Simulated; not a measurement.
# HfSi6Fe6, PBE: a self-consistent calculation at fixed positions

Program: an electronic-structure code (development build), plane waves with its own PAW datasets. The cell is a known structure type with other elements put in, at an estimated volume. It was generated, and needn't be a real material.

## Input

Lengths are in Å, energies in eV and positions fractional. Keys for the starting density, mixing and convergence are left out.

```yaml
crystal:
  lattice:
    - [2.454283, 4.25094, 0.0]
    - [-2.454283, 4.25094, 0.0]
    - [0.0, 0.0, 7.865841]
  atoms:
    - { symbol: Hf, position: [0.0, 0.0, 0.0] }
    - { symbol: Si, position: [0.3333, 0.3334, 0.5] }
    - { symbol: Si, position: [0.6666, 0.6667, 0.5] }
    - { symbol: Si, position: [0.3333, 0.3334, 0.0] }
    - { symbol: Si, position: [0.6666, 0.6667, 0.0] }
    - { symbol: Si, position: [0.0, 0.0, 0.345] }
    - { symbol: Si, position: [0.0, 0.0, 0.655] }
    - { symbol: Fe, position: [0.5, 0.5, 0.2489] }
    - { symbol: Fe, position: [0.5, 0.0, 0.2489] }
    - { symbol: Fe, position: [0.0, 0.5, 0.2489] }
    - { symbol: Fe, position: [0.0, 0.5, 0.7511] }
    - { symbol: Fe, position: [0.5, 0.0, 0.7511] }
    - { symbol: Fe, position: [0.5, 0.5, 0.7511] }
kpoints:
  mp_grid: { grid: [4, 4, 3], shift: [0.0, 0.0, 0.0] }
magnetization:
  spin_polarized: false
scf:
  occupations: { method: fermi_dirac }
  lower_state_search: "off"
hamiltonian:
  pseudopotentials: { kind: paw }
  xc: pbe
basis:
  ecutwfc: 420
```

## Result

- Free energy: -46424.7430 eV per cell, -3571.1341 eV per atom (its zero depends on the PAW datasets)
- Energy extrapolated to zero smearing: -46424.4078 eV per cell
- Valence electrons: 146
- k-points at the start of the run: 14
- Spin: not polarised

Electrons near each atom are the smooth valence density's integral over a sphere (radii in Å: Hf 1.40, Si 1.40, Fe 1.40). The spheres may overlap, only waves up to 11 Å⁻¹ are summed, and the values aren't ionic charges.

| Atom | Electrons |
|---|---|
| Hf 1 | 24.04 |
| Si 2 | 3.65 |
| Si 3 | 3.65 |
| Si 4 | 3.89 |
| Si 5 | 3.89 |
| Si 6 | 3.56 |
| Si 7 | 3.56 |
| Fe 8 | 16.31 |
| Fe 9 | 16.31 |
| Fe 10 | 16.31 |
| Fe 11 | 16.31 |
| Fe 12 | 16.31 |
| Fe 13 | 16.31 |

Long-wave Fourier components of the smooth valence density, as its integral over the cell times exp(-iG·r), in electrons:

| h k l | d, Å | Re | Im |
|---|---|---|---|
| 0 0 1 | 7.866 | 21.1 | 0.00 |
| 0 1 0 | 4.251 | -6.02 | 0.00 |
| 1 0 0 | 4.251 | -6.02 | 0.00 |
| 1 1 0 | 4.251 | -6.02 | 0.00 |
| 0 0 2 | 3.933 | -52.0 | 0.00 |
| 0 1 1 | 3.740 | 17.5 | 0.00 |
| 0 1 -1 | 3.740 | 17.5 | 0.00 |
| 1 0 1 | 3.740 | 17.5 | 0.00 |
| 1 0 -1 | 3.740 | 17.5 | 0.00 |
| 1 1 1 | 3.740 | 17.5 | 0.00 |
| 1 1 -1 | 3.740 | 17.5 | 0.00 |
| 0 1 2 | 2.887 | 36.8 | 0.00 |
| 0 1 -2 | 2.887 | 36.8 | 0.00 |
| 1 0 2 | 2.887 | 36.8 | 0.00 |

This state isn't known to be the ground state.
